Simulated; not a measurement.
# Pd3Gd3Mg3, PBE: a self-consistent calculation at fixed positions

Program: an electronic-structure code (development build), plane waves with its own PAW datasets. The cell is a slab in vacuum. It was generated, and needn't be a real material.

## Input

Lengths are in Å, energies in eV and positions fractional. Keys for the starting density, mixing and convergence are left out.

```yaml
crystal:
  lattice:
    - [4.039912, 0.0, 0.0]
    - [0.034666, -7.479539, 0.0]
    - [0.0, 0.0, 14.605407]
  atoms:
    - { symbol: Pd, position: [0.491911, 0.242284, 0.368485] }
    - { symbol: Pd, position: [0.489351, 0.241348, 0.067816] }
    - { symbol: Gd, position: [0.007159, 0.534248, 0.4044] }
    - { symbol: Gd, position: [0.011253, 0.542756, 0.039781] }
    - { symbol: Gd, position: [0.014378, 0.172371, 0.222489] }
    - { symbol: Pd, position: [0.008456, 0.748657, 0.214486] }
    - { symbol: Mg, position: [0.502367, 0.884287, 0.112972] }
    - { symbol: Mg, position: [0.500702, 0.872944, 0.325775] }
    - { symbol: Mg, position: [0.501933, 0.513433, 0.225089] }
kpoints:
  mp_grid: { grid: [5, 3, 1], shift: [0.5, 0.5, 0.0] }
magnetization:
  spin_polarized: false
scf:
  occupations: { method: fermi_dirac }
  lower_state_search: "off"
hamiltonian:
  pseudopotentials: { kind: paw }
  xc: pbe
basis:
  ecutwfc: 420
```

## Result

- Free energy: -54667.5784 eV per cell, -6074.1754 eV per atom (its zero depends on the PAW datasets)
- Energy extrapolated to zero smearing: -54666.1632 eV per cell
- Valence electrons: 138
- k-points at the start of the run: 8
- Spin: not polarised

Electrons near each atom are the smooth valence density's integral over a sphere (radii in Å: Pd 1.40, Gd 1.40, Mg 1.40). The spheres may overlap, only waves up to 11 Å⁻¹ are summed, and the values aren't ionic charges.

| Atom | Electrons |
|---|---|
| Pd 1 | 17.22 |
| Pd 2 | 17.19 |
| Gd 3 | 15.82 |
| Gd 4 | 15.81 |
| Gd 5 | 15.84 |
| Pd 6 | 17.38 |
| Mg 7 | 8.98 |
| Mg 8 | 8.95 |
| Mg 9 | 9.07 |

Long-wave Fourier components of the smooth valence density, as its integral over the cell times exp(-iG·r), in electrons:

| h k l | d, Å | Re | Im |
|---|---|---|---|
| 0 0 1 | 14.605 | 18.0 | -93.8 |
| 0 1 0 | 7.479 | -17.8 | -9.84 |
| 0 0 2 | 7.303 | -13.6 | -5.80 |
| 0 1 1 | 6.657 | -2.77 | 3.81 |
| 0 1 -1 | 6.657 | 3.36 | -2.99 |
| 0 1 2 | 5.225 | -11.4 | -17.2 |
| 0 1 -2 | 5.225 | -23.3 | -2.40 |
| 0 0 3 | 4.869 | 13.7 | -21.7 |
| 0 1 3 | 4.080 | -23.5 | 1.26 |
| 0 1 -3 | 4.080 | 6.61 | -26.3 |
| 1 0 0 | 4.040 | 0.55 | -4.84 |
| 1 0 1 | 3.894 | -2.84 | -1.49 |
| 1 0 -1 | 3.894 | 3.37 | -0.59 |
| 0 2 0 | 3.740 | -17.2 | -10.4 |

This state isn't known to be the ground state.
